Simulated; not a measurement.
# Al2ZnSe4, PBE: a self-consistent calculation at fixed positions

Program: an electronic-structure code (development build), plane waves with its own PAW datasets. The cell is a known structure type with other elements put in, then strained and with its atoms displaced. It was generated, and needn't be a real material.

## Input

Lengths are in Å, energies in eV and positions fractional. Keys for the starting density, mixing and convergence are left out.

```yaml
crystal:
  lattice:
    - [-0.019423, 5.693707, -0.006066]
    - [5.711464, -0.019423, 0.040662]
    - [2.804609, 2.843319, -5.741226]
  atoms:
    - { symbol: Al, position: [0.496762, 0.506015, 0.993955] }
    - { symbol: Zn, position: [0.984701, 0.9906, 0.014467] }
    - { symbol: Al, position: [0.743777, 0.249589, 0.509045] }
    - { symbol: Se, position: [0.376393, 0.376544, 0.746927] }
    - { symbol: Se, position: [0.630147, 0.124983, 0.247324] }
    - { symbol: Se, position: [0.868246, 0.868619, 0.752174] }
    - { symbol: Se, position: [0.124218, 0.616138, 0.252777] }
kpoints:
  mp_grid: { grid: [4, 4, 3], shift: [0.5, 0.5, 0.0] }
magnetization:
  spin_polarized: false
scf:
  occupations: { method: fermi_dirac }
  lower_state_search: "off"
hamiltonian:
  pseudopotentials: { kind: paw }
  xc: pbe
basis:
  ecutwfc: 420
```

## Result

- Free energy: -26275.9506 eV per cell, -3753.7072 eV per atom (its zero depends on the PAW datasets)
- Energy extrapolated to zero smearing: -26275.9506 eV per cell
- Valence electrons: 82
- k-points at the start of the run: 24
- Spin: not polarised

Electrons near each atom are the smooth valence density's integral over a sphere (radii in Å: Al 1.40, Zn 1.40, Se 1.40). The spheres may overlap, only waves up to 11 Å⁻¹ are summed, and the values aren't ionic charges.

| Atom | Electrons |
|---|---|
| Al 1 | 2.07 |
| Zn 2 | 11.25 |
| Al 3 | 2.07 |
| Se 4 | 15.09 |
| Se 5 | 15.07 |
| Se 6 | 15.08 |
| Se 7 | 15.08 |

Long-wave Fourier components of the smooth valence density, as its integral over the cell times exp(-iG·r), in electrons:

| h k l | d, Å | Re | Im |
|---|---|---|---|
| 0 0 1 | 5.758 | 10.5 | -0.81 |
| 0 1 0 | 5.146 | 7.72 | -0.93 |
| 1 0 1 | 5.108 | 8.57 | -1.77 |
| 1 0 0 | 5.100 | 8.48 | 3.32 |
| 0 1 1 | 5.088 | 8.44 | 1.20 |
| 1 -1 0 | 4.046 | 9.44 | 1.49 |
| 1 1 1 | 4.019 | 9.38 | 0.12 |
| 1 -1 1 | 3.329 | 11.0 | 46.1 |
| 1 1 0 | 3.309 | 8.93 | 47.7 |
| 1 -1 -1 | 3.292 | 9.00 | -45.0 |
| 1 1 2 | 3.282 | 11.2 | -46.4 |
| 0 1 -1 | 3.207 | 9.42 | 1.73 |
| 1 0 2 | 3.186 | 8.29 | -0.04 |
| 1 0 -1 | 3.180 | 8.16 | 2.52 |

This state isn't known to be the ground state.
